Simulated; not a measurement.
# B2Ag2Sr, r2SCANh: a self-consistent calculation at fixed positions

Program: an electronic-structure code (development build), plane waves with its own PAW datasets. The cell is a known structure type with other elements put in, at an estimated volume. It was generated, and needn't be a real material.

## Input

Lengths are in Å, energies in eV and positions fractional. Keys for the starting density, mixing and convergence are left out.

```yaml
crystal:
  lattice:
    - [0.0, 4.11801, 0.0]
    - [4.11801, 0.0, 0.0]
    - [2.059005, 2.059005, -4.926569]
  atoms:
    - { symbol: B, position: [0.389, 0.389, 0.222] }
    - { symbol: B, position: [0.611, 0.611, 0.778] }
    - { symbol: Ag, position: [0.75, 0.25, 0.5] }
    - { symbol: Ag, position: [0.25, 0.75, 0.5] }
    - { symbol: Sr, position: [0.0, 0.0, 0.0] }
kpoints:
  mp_grid: { grid: [3, 3, 3], shift: [0, 0, 0] }
magnetization:
  spin_polarized: false
scf:
  occupations: { method: fermi_dirac }
hamiltonian:
  pseudopotentials: { kind: paw }
  xc: r2scanh
basis:
  ecutwfc: 500
```

## Result

The hybrid ran on the mesh above. Its free energy and density were then corrected to a 5×5×4 mesh, by adding the change that an r2SCAN run showed between the two meshes.

- Free energy: -19072.8944 eV per cell, -3814.5789 eV per atom (its zero depends on the PAW datasets)
- Valence electrons: 54
- k-points at the start of the run: 6
- Spin: not polarised

Electrons near each atom are the smooth valence density's integral over a sphere (radii in Å: B 1.15, Ag 1.40, Sr 1.40). The spheres may overlap, only waves up to 11 Å⁻¹ are summed, and the values aren't ionic charges.

| Atom | Electrons |
|---|---|
| B 1 | 2.38 |
| B 2 | 2.38 |
| Ag 3 | 18.22 |
| Ag 4 | 18.22 |
| Sr 5 | 8.09 |

Long-wave Fourier components of the smooth valence density, as its integral over the cell times exp(-iG·r), in electrons:

| h k l | d, Å | Re | Im |
|---|---|---|---|
| 0 0 1 | 4.927 | -24.3 | 0.00 |
| 0 1 0 | 3.800 | 3.09 | 0.00 |
| 0 1 1 | 3.800 | 3.09 | 0.00 |
| 1 0 0 | 3.800 | 3.09 | 0.00 |
| 1 0 1 | 3.800 | 3.09 | 0.00 |
| 1 1 1 | 2.912 | -17.8 | 0.00 |
| 1 -1 0 | 2.912 | -17.8 | 0.00 |
| 0 1 2 | 2.568 | 4.66 | 0.00 |
| 0 1 -1 | 2.568 | 4.66 | 0.00 |
| 1 0 2 | 2.568 | 4.66 | 0.00 |
| 1 0 -1 | 2.568 | 4.66 | 0.00 |
| 1 1 0 | 2.507 | 25.6 | 0.00 |
| 1 1 2 | 2.507 | 25.6 | 0.00 |
| 1 -1 1 | 2.507 | 25.6 | 0.00 |

This state isn't known to be the ground state.
